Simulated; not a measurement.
# Pb4Fe3O8Cl, PBE: a self-consistent calculation at fixed positions

Program: an electronic-structure code (development build), plane waves with its own PAW datasets. The cell is strained, with displaced atoms. It was generated, and needn't be a real material.

## Input

Lengths are in Å, energies in eV and positions fractional. Keys for the starting density, mixing and convergence are left out.

```yaml
crystal:
  lattice:
    - [3.920581, -0.066915, 0.011676]
    - [-0.066915, 3.957965, -0.016591]
    - [0.045603, -0.064799, 15.823723]
  atoms:
    - { symbol: Pb, position: [0.014439, 0.006382, 0.996058] }
    - { symbol: Pb, position: [0.981275, 0.994352, 0.232829] }
    - { symbol: Pb, position: [0.991927, 0.985918, 0.497711] }
    - { symbol: Pb, position: [0.982453, 0.996402, 0.745378] }
    - { symbol: Fe, position: [0.500893, 0.496878, 0.362312] }
    - { symbol: Fe, position: [0.478236, 0.494801, 0.622306] }
    - { symbol: Fe, position: [0.514386, 0.510918, 0.86961] }
    - { symbol: O, position: [0.502664, 0.997564, 0.339215] }
    - { symbol: O, position: [0.004188, 0.491246, 0.340457] }
    - { symbol: O, position: [0.501703, 0.509535, 0.482453] }
    - { symbol: O, position: [0.50226, 0.014083, 0.611851] }
    - { symbol: O, position: [0.983457, 0.498952, 0.607273] }
    - { symbol: O, position: [0.490883, 0.505338, 0.748339] }
    - { symbol: O, position: [0.456186, 0.013252, 0.916694] }
    - { symbol: O, position: [0.985758, 0.494066, 0.910499] }
    - { symbol: Cl, position: [0.525957, 0.469302, 0.119953] }
kpoints:
  mp_grid: { grid: [5, 5, 2], shift: [0.5, 0.0, 0.5] }
magnetization:
  spin_polarized: false
scf:
  occupations: { method: fermi_dirac }
  lower_state_search: "off"
hamiltonian:
  pseudopotentials: { kind: paw }
  xc: pbe
basis:
  ecutwfc: 420
```

## Result

- Free energy: -66680.1951 eV per cell, -4167.5122 eV per atom (its zero depends on the PAW datasets)
- Energy extrapolated to zero smearing: -66679.8669 eV per cell
- Valence electrons: 159
- k-points at the start of the run: 25
- Spin: not polarised

Electrons near each atom are the smooth valence density's integral over a sphere (radii in Å: Pb 1.40, Fe 1.40, O 0.95, Cl 1.28). The spheres may overlap, only waves up to 11 Å⁻¹ are summed, and the values aren't ionic charges.

| Atom | Electrons |
|---|---|
| Pb 1 | 11.98 |
| Pb 2 | 11.77 |
| Pb 3 | 11.74 |
| Pb 4 | 11.71 |
| Fe 5 | 16.04 |
| Fe 6 | 16.12 |
| Fe 7 | 15.78 |
| O 8 | 5.56 |
| O 9 | 5.57 |
| O 10 | 5.54 |
| O 11 | 5.59 |
| O 12 | 5.59 |
| O 13 | 5.58 |
| O 14 | 5.60 |
| O 15 | 5.59 |
| Cl 16 | 6.17 |

Long-wave Fourier components of the smooth valence density, as its integral over the cell times exp(-iG·r), in electrons:

| h k l | d, Å | Re | Im |
|---|---|---|---|
| 0 0 1 | 15.823 | -16.1 | 14.9 |
| 0 0 2 | 7.912 | 0.47 | 16.5 |
| 0 0 3 | 5.274 | 14.8 | 19.4 |
| 0 1 0 | 3.956 | -15.9 | -0.54 |
| 0 0 4 | 3.956 | -18.2 | -1.77 |
| 1 0 0 | 3.919 | -15.8 | 1.41 |
| 0 1 -1 | 3.845 | 12.1 | 8.77 |
| 0 1 1 | 3.831 | 10.8 | -10.9 |
| 1 0 1 | 3.809 | 12.3 | -9.39 |
| 1 0 -1 | 3.799 | 9.65 | 9.54 |
| 0 1 -2 | 3.550 | 4.03 | 10.5 |
| 0 1 2 | 3.527 | 0.86 | -11.1 |
| 1 0 2 | 3.520 | 2.13 | -12.5 |
| 1 0 -2 | 3.504 | 3.13 | 7.83 |

This state isn't known to be the ground state.
